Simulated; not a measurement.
# Pd6Er6In6, PBE: a self-consistent calculation at fixed positions

Program: an electronic-structure code (development build), plane waves with its own PAW datasets. The cell is a slab in vacuum. It was generated, and needn't be a real material.

## Input

Lengths are in Å, energies in eV and positions fractional. Keys for the starting density, mixing and convergence are left out.

```yaml
crystal:
  lattice:
    - [7.852596, 0.0, 0.0]
    - [0.015346, 3.733467, 0.0]
    - [0.0, 0.0, 25.708321]
  atoms:
    - { symbol: Pd, position: [0.242871, 0.964267, 0.199645] }
    - { symbol: Pd, position: [0.764982, 0.926106, 0.454882] }
    - { symbol: Pd, position: [0.245273, 0.984515, 0.039996] }
    - { symbol: Pd, position: [0.754195, 0.908493, 0.290147] }
    - { symbol: Er, position: [0.948976, 0.498726, 0.015664] }
    - { symbol: Er, position: [0.429329, 0.414923, 0.264118] }
    - { symbol: Er, position: [0.930231, 0.393004, 0.226288] }
    - { symbol: Er, position: [0.45303, 0.386889, 0.481285] }
    - { symbol: Er, position: [0.334682, 0.475762, 0.123948] }
    - { symbol: Er, position: [0.851846, 0.379863, 0.374731] }
    - { symbol: Pd, position: [0.726956, 0.483286, 0.119787] }
    - { symbol: Pd, position: [0.261954, 0.417244, 0.375648] }
    - { symbol: In, position: [0.630654, 0.942241, 0.184422] }
    - { symbol: In, position: [0.136633, 0.912219, 0.430101] }
    - { symbol: In, position: [0.624835, 0.965026, 0.063823] }
    - { symbol: In, position: [0.118596, 0.957917, 0.310443] }
    - { symbol: In, position: [0.002931, 0.976059, 0.128255] }
    - { symbol: In, position: [0.483641, 0.936221, 0.369708] }
kpoints:
  mp_grid: { grid: [3, 5, 1], shift: [0.5, 0.5, 0.0] }
magnetization:
  spin_polarized: false
scf:
  occupations: { method: fermi_dirac }
  lower_state_search: "off"
hamiltonian:
  pseudopotentials: { kind: paw }
  xc: pbe
basis:
  ecutwfc: 420
```

## Result

- Free energy: -147947.9075 eV per cell, -8219.3282 eV per atom (its zero depends on the PAW datasets)
- Energy extrapolated to zero smearing: -147946.1510 eV per cell
- Valence electrons: 318
- k-points at the start of the run: 8
- Spin: not polarised

Electrons near each atom are the smooth valence density's integral over a sphere (radii in Å: Pd 1.40, Er 1.40, In 1.40). The spheres may overlap, only waves up to 11 Å⁻¹ are summed, and the values aren't ionic charges.

| Atom | Electrons |
|---|---|
| Pd 1 | 17.44 |
| Pd 2 | 17.18 |
| Pd 3 | 17.18 |
| Pd 4 | 17.34 |
| Er 5 | 19.94 |
| Er 6 | 20.03 |
| Er 7 | 20.09 |
| Er 8 | 19.94 |
| Er 9 | 20.09 |
| Er 10 | 20.05 |
| Pd 11 | 17.64 |
| Pd 12 | 17.68 |
| In 13 | 11.70 |
| In 14 | 11.65 |
| In 15 | 11.65 |
| In 16 | 11.63 |
| In 17 | 11.60 |
| In 18 | 11.63 |

Long-wave Fourier components of the smooth valence density, as the integral over the cell of the density times exp(-iG·r), in electrons:

| h k l | d, Å | Re | Im |
|---|---|---|---|
| 0 0 1 | 25.708 | 3.79 | -200 |
| 0 0 2 | 12.854 | 0.20 | -2.53 |
| 0 0 3 | 8.569 | -1.46 | -61.1 |
| 1 0 0 | 7.853 | 1.38 | -2.40 |
| 1 0 1 | 7.510 | 18.2 | -5.46 |
| 1 0 -1 | 7.510 | 21.5 | -4.06 |
| 1 0 2 | 6.701 | -3.75 | 6.88 |
| 1 0 -2 | 6.701 | 2.81 | -7.13 |
| 0 0 4 | 6.427 | 2.64 | 5.07 |
| 1 0 3 | 5.790 | 27.8 | -0.07 |
| 1 0 -3 | 5.790 | 32.4 | -3.50 |
| 0 0 5 | 5.142 | 7.30 | -31.8 |
| 1 0 4 | 4.974 | 2.07 | 7.60 |
| 1 0 -4 | 4.974 | 0.80 | 0.98 |

This state isn't known to be the ground state. Spin polarisation was switched off, and a magnetic state may lie much lower.
